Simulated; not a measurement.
# Si4Sm2Ag4, PBE: a self-consistent calculation at fixed positions

Program: an electronic-structure code (development build), plane waves with its own PAW datasets. The cell matches entry 1509716 of the Crystallography Open Database, at 0.999 times its volume per atom.

## Input

Lengths are in Å, energies in eV and positions fractional. Keys for the starting density, mixing and convergence are left out.

```yaml
crystal:
  lattice:
    - [0.0, 0.0, 10.6856319]
    - [-4.16729648, 4.16729648, 0.0]
    - [2.08364824, 2.08364824, -5.34281595]
  atoms:
    - { symbol: Si, position: [0.378, 0.0, 0.0] }
    - { symbol: Si, position: [0.878, 0.5, 0.0] }
    - { symbol: Si, position: [0.122, 0.5, 0.0] }
    - { symbol: Si, position: [0.622, 0.0, 0.0] }
    - { symbol: Sm, position: [0.0, 0.0, 0.0], spin: 5.0 }
    - { symbol: Sm, position: [0.5, 0.5, 0.0], spin: -5.0 }
    - { symbol: Ag, position: [0.0, 0.75, 0.5] }
    - { symbol: Ag, position: [0.5, 0.25, 0.5] }
    - { symbol: Ag, position: [0.0, 0.25, 0.5] }
    - { symbol: Ag, position: [0.5, 0.75, 0.5] }
kpoints:
  mp_grid: { grid: [4, 3, 6], shift: [0.5, 0.0, 0.0] }
magnetization:
  spin_polarized: true
scf:
  occupations: { method: fermi_dirac }
hamiltonian:
  pseudopotentials: { kind: paw }
  xc: pbe
basis:
  ecutwfc: 420
```

## Result

- Free energy: -49397.6254 eV per cell, -4939.7625 eV per atom (its zero depends on the PAW datasets)
- Energy extrapolated to zero smearing: -49397.3666 eV per cell
- Valence electrons: 124
- k-points at the start of the run: 36 (the crystal's symmetry wasn't imposed)
- Spin: collinear
- Total spin moment of the cell: about 0.0 μB

Electrons near each atom are the smooth valence density's integral over a sphere (radii in Å: Si 1.40, Sm 1.40, Ag 1.40). The spheres may overlap, only waves up to 11 Å⁻¹ are summed, and the values aren't ionic charges. The spin moments are the program's own, from other spheres that don't overlap.

| Atom | Electrons | Spin moment, μB |
|---|---|---|
| Si 1 | 3.50 | 0.00 |
| Si 2 | 3.50 | 0.00 |
| Si 3 | 3.50 | 0.00 |
| Si 4 | 3.50 | 0.00 |
| Sm 5 | 13.72 | 5.56 |
| Sm 6 | 13.72 | -5.56 |
| Ag 7 | 18.39 | 0.00 |
| Ag 8 | 18.39 | 0.00 |
| Ag 9 | 18.39 | 0.00 |
| Ag 10 | 18.39 | 0.00 |

Long-wave Fourier components of the smooth valence density, as its integral over the cell times exp(-iG·r), in electrons:

| h k l | d, Å | Re | Im |
|---|---|---|---|
| 2 0 -1 | 5.343 | -40.0 | 0.00 |
| 1 1 0 | 3.882 | 16.0 | 0.00 |
| 1 1 -1 | 3.882 | 16.0 | 0.00 |
| 1 -1 0 | 3.882 | 16.0 | 0.00 |
| 1 -1 -1 | 3.882 | 16.0 | 0.00 |
| 0 0 1 | 2.947 | -28.7 | 0.00 |
| 0 2 0 | 2.947 | -28.7 | 0.00 |
| 3 1 -1 | 2.708 | 17.7 | 0.00 |
| 3 -1 -1 | 2.708 | 17.7 | 0.00 |
| 3 1 -2 | 2.708 | 17.7 | 0.00 |
| 3 -1 -2 | 2.708 | 17.7 | 0.00 |
| 4 0 -2 | 2.671 | 58.3 | 0.00 |
| 2 0 0 | 2.580 | 59.4 | 0.00 |
| 2 0 -2 | 2.580 | 59.4 | 0.00 |

This state isn't known to be the ground state. An open f shell has many self-consistent states, and a run often ends in a higher one.
